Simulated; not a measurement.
# HgCs2F6, r2SCAN with spin-orbit coupling: a self-consistent calculation at fixed positions

Program: an electronic-structure code (development build), plane waves with its own PAW datasets. The cell is a known structure type with other elements put in, then strained and with its atoms displaced. It was generated, and needn't be a real material.

## Input

Lengths are in Å, energies in eV and positions fractional. Keys for the starting density, mixing and convergence are left out.

```yaml
crystal:
  lattice:
    - [6.516186, 0.06357, -0.001835]
    - [-3.20304, 5.586707, 0.009856]
    - [-0.001473, 0.008281, 5.112493]
  atoms:
    - { symbol: Hg, position: [0.978879, 0.990022, 0.520102] }
    - { symbol: Cs, position: [0.62954, 0.337099, 0.209674] }
    - { symbol: Cs, position: [0.364045, 0.681816, 0.76435] }
    - { symbol: F, position: [0.098876, 0.25061, 0.30873] }
    - { symbol: F, position: [0.75754, 0.891439, 0.300156] }
    - { symbol: F, position: [0.114508, 0.84058, 0.297546] }
    - { symbol: F, position: [0.321587, 0.173645, 0.676671] }
    - { symbol: F, position: [0.854527, 0.699032, 0.691104] }
    - { symbol: F, position: [0.892902, 0.147264, 0.682745] }
kpoints:
  mp_grid: { grid: [3, 3, 4], shift: [0.0, 0.5, 0.5] }
magnetization:
  noncollinear: true
  spin_orbit: true
scf:
  occupations: { method: gaussian, width: 0.2888 }
hamiltonian:
  pseudopotentials: { kind: paw_fr }
  xc: r2scan
basis:
  ecutwfc: 500
```

## Result

- Free energy: -30000.3520 eV per cell, -3333.3724 eV per atom (its zero depends on the PAW datasets)
- Energy extrapolated to zero smearing: -30000.2389 eV per cell
- Valence electrons: 80
- k-points at the start of the run: 18
- Spin: spinor wavefunctions, with every site's spin moment under 0.01 μB

Electrons near each atom are the smooth valence density's integral over a sphere (radii in Å: Hg 1.40, Cs 1.40, F 0.96). The spheres may overlap, only waves up to 11 Å⁻¹ are summed, and the values aren't ionic charges.

| Atom | Electrons |
|---|---|
| Hg 1 | 21.40 |
| Cs 2 | 6.68 |
| Cs 3 | 6.67 |
| F 4 | 6.84 |
| F 5 | 7.01 |
| F 6 | 6.73 |
| F 7 | 6.72 |
| F 8 | 6.81 |
| F 9 | 7.10 |

Long-wave Fourier components of the smooth valence density, as its integral over the cell times exp(-iG·r), in electrons:

| h k l | d, Å | Re | Im |
|---|---|---|---|
| 1 0 0 | 5.685 | 25.3 | 3.77 |
| 0 1 0 | 5.618 | 24.6 | -0.39 |
| 1 -1 0 | 5.589 | 27.4 | 0.23 |
| 0 0 1 | 5.112 | -28.5 | 1.55 |
| 1 0 1 | 3.803 | -18.5 | -3.67 |
| 1 0 -1 | 3.799 | -22.2 | 0.48 |
| 0 1 1 | 3.787 | -20.2 | -1.01 |
| 1 -1 -1 | 3.776 | -18.3 | -2.77 |
| 0 1 -1 | 3.775 | -18.4 | 1.67 |
| 1 -1 1 | 3.768 | -20.8 | -0.35 |
| 1 1 0 | 3.275 | 12.6 | 4.12 |
| 2 -1 0 | 3.258 | 12.5 | 8.33 |
| 1 -2 0 | 3.220 | 10.9 | 5.57 |
| 2 0 0 | 2.842 | 4.28 | 7.73 |

A later search on this cell and these settings reached a state 19 meV per atom lower, so the state above isn't the ground state.
